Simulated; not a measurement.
# Ga4CaAl4, a composed functional: a self-consistent calculation at fixed positions

Program: an electronic-structure code (development build), plane waves with its own PAW datasets. The cell is a crystal's, with a point defect. It was generated, and needn't be a real material.

## Input

Lengths are in Å, energies in eV and positions fractional. Keys for the starting density, mixing and convergence are left out.

```yaml
crystal:
  lattice:
    - [0.001713, 8.226624, -0.030087]
    - [4.073338, 0.000856, 0.029973]
    - [1.99851, 2.076451, -5.490111]
  atoms:
    - { symbol: Ga, position: [0.199671, 0.36809, 0.232077] }
    - { symbol: Ga, position: [0.691688, 0.361778, 0.232384] }
    - { symbol: Ga, position: [0.30703, 0.635778, 0.782718] }
    - { symbol: Ga, position: [0.802184, 0.598249, 0.777808] }
    - { symbol: Ca, position: [0.494833, 0.031063, 0.999955] }
    - { symbol: Al, position: [0.366197, 0.240044, 0.505685] }
    - { symbol: Al, position: [0.866237, 0.243142, 0.514559] }
    - { symbol: Al, position: [0.123749, 0.7496, 0.493552] }
    - { symbol: Al, position: [0.622768, 0.757199, 0.509495] }
kpoints:
  mp_grid: { grid: [3, 5, 4], shift: [0.0, 0.0, 0.5] }
magnetization:
  spin_polarized: false
scf:
  occupations: { method: fermi_dirac }
  lower_state_search: "off"
hamiltonian:
  pseudopotentials: { kind: paw }
  xc: { exchange: r2scan, correlation: pbe }
basis:
  ecutwfc: 500
```

## Result

- Free energy: -19143.3806 eV per cell, -2127.0423 eV per atom (its zero depends on the PAW datasets)
- Energy extrapolated to zero smearing: -19143.3518 eV per cell
- Valence electrons: 74
- k-points at the start of the run: 30
- Spin: not polarised

Electrons near each atom are the smooth valence density's integral over a sphere (radii in Å: Ga 1.40, Ca 1.40, Al 1.40). The spheres may overlap, only waves up to 11 Å⁻¹ are summed, and the values aren't ionic charges.

| Atom | Electrons |
|---|---|
| Ga 1 | 12.33 |
| Ga 2 | 12.24 |
| Ga 3 | 12.27 |
| Ga 4 | 12.30 |
| Ca 5 | 8.48 |
| Al 6 | 2.25 |
| Al 7 | 2.20 |
| Al 8 | 2.19 |
| Al 9 | 2.26 |

Long-wave Fourier components of the smooth valence density, as its integral over the cell times exp(-iG·r), in electrons:

| h k l | d, Å | Re | Im |
|---|---|---|---|
| 1 0 0 | 7.687 | -9.76 | -0.38 |
| 0 0 1 | 5.497 | 7.58 | 0.00 |
| 1 0 1 | 5.492 | -8.73 | -0.43 |
| 1 0 -1 | 3.867 | -6.32 | -0.69 |
| 2 0 1 | 3.862 | -23.7 | 1.70 |
| 2 0 0 | 3.843 | -25.4 | 0.49 |
| 0 1 0 | 3.837 | -22.0 | -3.05 |
| 0 1 1 | 3.802 | -26.5 | -1.77 |
| 1 -1 0 | 3.610 | -8.01 | -2.29 |
| 1 1 1 | 3.596 | -2.38 | 1.67 |
| 1 1 0 | 3.281 | -4.35 | -0.45 |
| 1 -1 -1 | 3.246 | -6.73 | 0.59 |
| 1 0 2 | 2.942 | -4.30 | -0.49 |
| 2 1 1 | 2.895 | 39.0 | -0.21 |

This state isn't known to be the ground state.
